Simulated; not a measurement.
# Ga2Nd, PBE: a self-consistent calculation at fixed positions

Program: an electronic-structure code (development build), plane waves with its own PAW datasets. The cell is a known structure type with other elements put in, then strained and with its atoms displaced. It was generated, and needn't be a real material.

## Input

Lengths are in Å, energies in eV and positions fractional. Keys for the starting density, mixing and convergence are left out.

```yaml
crystal:
  lattice:
    - [0.049934, 2.97282, 3.093145]
    - [3.229965, -0.015559, 3.158637]
    - [3.28522, 3.093568, -0.070814]
  atoms:
    - { symbol: Ga, position: [0.256076, 0.234806, 0.253823] }
    - { symbol: Ga, position: [0.748476, 0.752532, 0.743768] }
    - { symbol: Nd, position: [0.013336, 0.995661, 0.003253] }
kpoints:
  mp_grid: { grid: [5, 5, 5], shift: [0.0, 0.0, 0.0] }
magnetization:
  spin_polarized: false
scf:
  occupations: { method: fermi_dirac }
  lower_state_search: "off"
hamiltonian:
  pseudopotentials: { kind: paw }
  xc: pbe
basis:
  ecutwfc: 420
```

## Result

- Free energy: -14895.1185 eV per cell, -4965.0395 eV per atom (its zero depends on the PAW datasets)
- Energy extrapolated to zero smearing: -14894.8924 eV per cell
- Valence electrons: 40
- k-points at the start of the run: 63
- Spin: not polarised

Electrons near each atom are the smooth valence density's integral over a sphere (radii in Å: Ga 1.40, Nd 1.40). The spheres may overlap, only waves up to 11 Å⁻¹ are summed, and the values aren't ionic charges.

| Atom | Electrons |
|---|---|
| Ga 1 | 12.24 |
| Ga 2 | 12.24 |
| Nd 3 | 11.93 |

Long-wave Fourier components of the smooth valence density, as its integral over the cell times exp(-iG·r), in electrons:

| h k l | d, Å | Re | Im |
|---|---|---|---|
| 0 0 1 | 3.725 | 7.63 | -0.18 |
| 0 1 0 | 3.639 | 9.18 | 0.26 |
| 1 1 1 | 3.611 | 7.97 | -0.63 |
| 1 0 0 | 3.534 | 7.30 | -0.66 |
| 0 1 1 | 3.231 | -11.7 | -0.85 |
| 1 1 0 | 3.159 | -11.7 | -0.88 |
| 1 0 1 | 3.038 | -11.6 | -0.58 |
| 1 0 -1 | 2.260 | 19.2 | -0.59 |
| 1 2 1 | 2.258 | 19.2 | 0.90 |
| 1 1 2 | 2.251 | 19.2 | 0.22 |
| 0 1 -1 | 2.239 | 19.0 | 0.68 |
| 1 -1 0 | 2.177 | 18.5 | -1.22 |
| 2 1 1 | 2.143 | 18.2 | -0.31 |
| 0 1 2 | 1.961 | 3.01 | -0.04 |

This state isn't known to be the ground state.
